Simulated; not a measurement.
# Tm2Ni2O6, revPBE: a self-consistent calculation at fixed positions

Program: an electronic-structure code (development build), plane waves with its own PAW datasets. The cell is a known structure type with other elements put in, then strained and with its atoms displaced. It was generated, and needn't be a real material.

## Input

Lengths are in Å, energies in eV and positions fractional. Keys for the starting density, mixing and convergence are left out.

```yaml
crystal:
  lattice:
    - [2.552517, 1.552102, 4.275011]
    - [-2.822084, 1.490837, 4.465241]
    - [-0.187841, -2.947779, 4.335852]
  atoms:
    - { symbol: Tm, position: [0.243316, 0.243587, 0.254356] }
    - { symbol: Tm, position: [0.741895, 0.761316, 0.71385] }
    - { symbol: Ni, position: [0.028566, 0.990965, 0.00357] }
    - { symbol: Ni, position: [0.502501, 0.519296, 0.540129] }
    - { symbol: O, position: [0.64116, 0.826293, 0.282688] }
    - { symbol: O, position: [0.253452, 0.708295, 0.798644] }
    - { symbol: O, position: [0.818069, 0.242232, 0.671487] }
    - { symbol: O, position: [0.301097, 0.204818, 0.75451] }
    - { symbol: O, position: [0.762532, 0.291624, 0.183349] }
    - { symbol: O, position: [0.16988, 0.769079, 0.326499] }
kpoints:
  mp_grid: { grid: [4, 4, 4], shift: [0.0, 0.5, 0.0] }
magnetization:
  spin_polarized: false
scf:
  occupations: { method: fermi_dirac, width: 0.0312 }
  lower_state_search: "off"
hamiltonian:
  pseudopotentials: { kind: paw }
  xc: revpbe
basis:
  ecutwfc: 420
```

## Result

- Free energy: -40939.2708 eV per cell, -4093.9271 eV per atom (its zero depends on the PAW datasets)
- Energy extrapolated to zero smearing: -40939.1989 eV per cell
- Valence electrons: 118
- k-points at the start of the run: 32
- Spin: not polarised

Electrons near each atom are the smooth valence density's integral over a sphere (radii in Å: Tm 1.40, Ni 1.38, O 0.95). The spheres may overlap, only waves up to 11 Å⁻¹ are summed, and the values aren't ionic charges.

| Atom | Electrons |
|---|---|
| Tm 1 | 20.93 |
| Tm 2 | 20.88 |
| Ni 3 | 19.02 |
| Ni 4 | 19.44 |
| O 5 | 5.76 |
| O 6 | 5.77 |
| O 7 | 5.76 |
| O 8 | 5.70 |
| O 9 | 5.62 |
| O 10 | 5.77 |

Long-wave Fourier components of the smooth valence density, as the integral over the cell of the density times exp(-iG·r), in electrons:

| h k l | d, Å | Re | Im |
|---|---|---|---|
| 0 1 0 | 4.391 | 4.27 | 2.24 |
| 1 1 1 | 4.350 | 3.12 | 3.92 |
| 1 0 0 | 4.308 | -0.37 | -3.24 |
| 0 0 1 | 4.206 | -6.29 | 3.25 |
| 0 1 1 | 3.884 | 0.47 | -10.7 |
| 1 1 0 | 3.715 | 3.01 | -6.17 |
| 1 0 1 | 3.619 | 2.72 | -11.6 |
| 1 2 1 | 2.741 | 45.7 | -3.20 |
| 1 -1 0 | 2.682 | 44.1 | 1.54 |
| 1 0 -1 | 2.631 | 44.0 | -1.61 |
| 1 1 2 | 2.615 | 43.8 | -4.85 |
| 2 1 1 | 2.607 | 45.2 | -5.59 |
| 0 1 -1 | 2.578 | 44.0 | -0.82 |
| 0 2 1 | 2.358 | 12.8 | 4.77 |

This state isn't known to be the ground state. Spin polarisation was switched off, and a magnetic state may lie much lower.
